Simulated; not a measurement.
# Pt4In2Sr4, a composed functional +U: a self-consistent calculation at fixed positions

Program: an electronic-structure code (development build), plane waves with its own PAW datasets. The cell is strained, with displaced atoms. It was generated, and needn't be a real material.

## Input

Lengths are in Å, energies in eV and positions fractional. Keys for the starting density, mixing and convergence are left out.

```yaml
crystal:
  lattice:
    - [5.115777, 2.938861, 0.001819]
    - [5.156045, -3.007889, 0.04592]
    - [1.854877, 0.046804, -7.977075]
  atoms:
    - { symbol: Pt, position: [0.220145, 0.022792, 0.035617] }
    - { symbol: Pt, position: [0.965471, 0.766404, 0.501403] }
    - { symbol: Pt, position: [0.676138, 0.98381, 0.051385] }
    - { symbol: Pt, position: [0.964785, 0.292285, 0.491087] }
    - { symbol: In, position: [0.146174, 0.854483, 0.763444] }
    - { symbol: In, position: [0.87643, 0.097648, 0.249895] }
    - { symbol: Sr, position: [0.531553, 0.196611, 0.647305] }
    - { symbol: Sr, position: [0.853167, 0.495527, 0.835611] }
    - { symbol: Sr, position: [0.478188, 0.791244, 0.37264] }
    - { symbol: Sr, position: [0.216043, 0.46555, 0.152286] }
kpoints:
  mp_grid: { grid: [4, 4, 3], shift: [0.5, 0.5, 0.5] }
magnetization:
  spin_polarized: false
scf:
  occupations: { method: fermi_dirac }
  lower_state_search: "off"
hamiltonian:
  pseudopotentials: { kind: paw }
  xc: { exchange: { b88: 0.17, slater: 0.83 }, correlation: lda }
  hubbard:
    projectors: all-electron-ortho-atomic
    sites: [{ species: In, l: d, u_eff: 2.93 }]
basis:
  ecutwfc: 420
```

## Result

- Free energy: -74136.1382 eV per cell, -7413.6138 eV per atom (its zero depends on the PAW datasets)
- Energy extrapolated to zero smearing: -74136.0721 eV per cell
- Valence electrons: 138
- k-points at the start of the run: 24
- Spin: not polarised

Electrons near each atom are the smooth valence density's integral over a sphere (radii in Å: Pt 1.40, In 1.40, Sr 1.40). The spheres may overlap, only waves up to 11 Å⁻¹ are summed, and the values aren't ionic charges.

| Atom | Electrons |
|---|---|
| Pt 1 | 17.21 |
| Pt 2 | 17.09 |
| Pt 3 | 17.05 |
| Pt 4 | 16.99 |
| In 5 | 11.56 |
| In 6 | 12.07 |
| Sr 7 | 8.15 |
| Sr 8 | 8.12 |
| Sr 9 | 8.16 |
| Sr 10 | 8.14 |

Eigenvalues of the Hubbard occupation matrices (for one spin):

- In 5 4d: 1.00 1.00 1.00 1.00 1.00
- In 6 4d: 1.00 1.00 1.00 1.00 1.00

Long-wave Fourier components of the smooth valence density, as its integral over the cell times exp(-iG·r), in electrons:

| h k l | d, Å | Re | Im |
|---|---|---|---|
| 0 0 1 | 7.985 | -2.09 | -8.80 |
| 0 1 0 | 5.150 | 32.6 | 0.52 |
| 1 0 0 | 5.076 | 31.0 | 3.38 |
| 1 1 0 | 5.007 | 1.91 | -0.10 |
| 1 1 1 | 4.743 | -5.25 | 0.24 |
| 1 0 1 | 4.549 | -15.2 | -8.20 |
| 0 1 1 | 4.543 | 14.7 | -11.5 |
| 0 1 -1 | 4.141 | 25.5 | 7.10 |
| 1 0 -1 | 4.060 | -23.1 | -10.6 |
| 0 0 2 | 3.993 | 24.3 | -11.3 |
| 1 1 -1 | 3.873 | -6.42 | -2.24 |
| 1 1 2 | 3.527 | 0.76 | -0.47 |
| 1 0 2 | 3.348 | 5.30 | 9.00 |
| 0 1 2 | 3.323 | -0.19 | -12.1 |

This state isn't known to be the ground state.
